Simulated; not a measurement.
# LaTl, PBEsol: a self-consistent calculation at fixed positions

Program: an electronic-structure code (development build), plane waves with its own PAW datasets. The cell is a known structure type with other elements put in, then strained and with its atoms displaced. It was generated, and needn't be a real material.

## Input

Lengths are in Å, energies in eV and positions fractional. Keys for the starting density, mixing and convergence are left out.

```yaml
crystal:
  lattice:
    - [3.832949, -0.038535, 0.014713]
    - [-0.038535, 3.87924, 0.005786]
    - [0.014713, 0.005786, 3.869658]
  atoms:
    - { symbol: La, position: [0.02816, 0.010535, 0.091514] }
    - { symbol: Tl, position: [0.488762, 0.465301, 0.42994] }
kpoints:
  mp_grid: { grid: [5, 5, 5], shift: [0.0, 0.5, 0.5] }
magnetization:
  spin_polarized: false
scf:
  occupations: { method: gaussian, width: 0.215 }
  lower_state_search: "off"
hamiltonian:
  pseudopotentials: { kind: paw }
  xc: pbesol
basis:
  ecutwfc: 420
```

## Result

- Free energy: -17457.1577 eV per cell, -8728.5788 eV per atom (its zero depends on the PAW datasets)
- Energy extrapolated to zero smearing: -17457.1467 eV per cell
- Valence electrons: 24
- k-points at the start of the run: 63
- Spin: not polarised

Electrons near each atom are the smooth valence density's integral over a sphere (radii in Å: La 1.40, Tl 1.40). The spheres may overlap, only waves up to 11 Å⁻¹ are summed, and the values aren't ionic charges.

| Atom | Electrons |
|---|---|
| La 1 | 8.33 |
| Tl 2 | 11.52 |

Long-wave Fourier components of the smooth valence density, as its integral over the cell times exp(-iG·r), in electrons:

| h k l | d, Å | Re | Im |
|---|---|---|---|
| 0 1 0 | 3.879 | -2.80 | -2.30 |
| 0 0 1 | 3.870 | -3.11 | -6.89 |
| 1 0 0 | 3.832 | -3.07 | -1.63 |
| 1 -1 0 | 2.754 | 9.45 | -1.28 |
| 0 1 1 | 2.744 | 7.57 | 1.79 |
| 0 1 -1 | 2.735 | 8.92 | 0.27 |
| 1 0 1 | 2.733 | 7.79 | 0.75 |
| 1 0 -1 | 2.712 | 8.70 | -0.93 |
| 1 1 0 | 2.699 | 8.90 | 0.95 |
| 1 -1 1 | 2.247 | -2.70 | -2.68 |
| 1 -1 -1 | 2.240 | -1.86 | 3.47 |
| 1 1 1 | 2.222 | -1.87 | -4.52 |
| 1 1 -1 | 2.206 | -2.46 | 1.32 |
| 0 2 0 | 1.939 | 4.45 | 1.31 |

This state isn't known to be the ground state.
